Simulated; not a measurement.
# Al2LuGe2, a composed functional: a self-consistent calculation at fixed positions

Program: an electronic-structure code (development build), plane waves with its own PAW datasets. The cell is strained, with displaced atoms. It was generated, and needn't be a real material.

## Input

Lengths are in Å, energies in eV and positions fractional. Keys for the starting density, mixing and convergence are left out.

```yaml
crystal:
  lattice:
    - [4.242094, 0.03109, 0.015634]
    - [-2.094122, 3.657809, 0.007208]
    - [0.02486, 0.027587, 6.723841]
  atoms:
    - { symbol: Al, position: [0.343231, 0.636556, 0.668023] }
    - { symbol: Al, position: [0.719555, 0.391024, 0.383782] }
    - { symbol: Lu, position: [0.025173, 0.042846, 0.022651] }
    - { symbol: Ge, position: [0.370687, 0.694875, 0.280223] }
    - { symbol: Ge, position: [0.627988, 0.287119, 0.760537] }
kpoints:
  mp_grid: { grid: [5, 5, 3], shift: [0.5, 0.5, 0.0] }
magnetization:
  spin_polarized: false
scf:
  occupations: { method: gaussian, width: 0.0947 }
  lower_state_search: "off"
hamiltonian:
  pseudopotentials: { kind: paw }
  xc: { exchange: r2scan, correlation: pbe }
basis:
  ecutwfc: 500
```

## Result

- Free energy: -24428.8123 eV per cell, -4885.7625 eV per atom (its zero depends on the PAW datasets)
- Energy extrapolated to zero smearing: -24428.8081 eV per cell
- Valence electrons: 59
- k-points at the start of the run: 38
- Spin: not polarised

Electrons near each atom are the smooth valence density's integral over a sphere (radii in Å: Al 1.40, Lu 1.40, Ge 1.40). The spheres may overlap, only waves up to 11 Å⁻¹ are summed, and the values aren't ionic charges.

| Atom | Electrons |
|---|---|
| Al 1 | 2.14 |
| Al 2 | 2.11 |
| Lu 3 | 22.77 |
| Ge 4 | 13.26 |
| Ge 5 | 13.30 |

Long-wave Fourier components of the smooth valence density, as its integral over the cell times exp(-iG·r), in electrons:

| h k l | d, Å | Re | Im |
|---|---|---|---|
| 0 0 1 | 6.723 | 18.3 | -2.58 |
| 1 0 0 | 3.697 | 3.10 | -2.95 |
| 0 1 0 | 3.673 | 10.8 | -5.34 |
| 1 -1 0 | 3.650 | 7.46 | 2.75 |
| 0 0 2 | 3.362 | -2.79 | 0.21 |
| 1 0 1 | 3.254 | 4.54 | -4.05 |
| 0 1 1 | 3.234 | 36.0 | -8.56 |
| 1 0 -1 | 3.225 | 32.6 | 1.79 |
| 0 1 -1 | 3.212 | 0.13 | -5.68 |
| 1 -1 1 | 3.211 | 35.1 | -3.62 |
| 1 -1 -1 | 3.205 | 1.47 | 3.25 |
| 1 0 2 | 2.500 | 26.6 | -9.76 |
| 0 1 2 | 2.490 | 15.8 | -8.60 |
| 1 -1 2 | 2.476 | 21.2 | -4.69 |

This state isn't known to be the ground state.
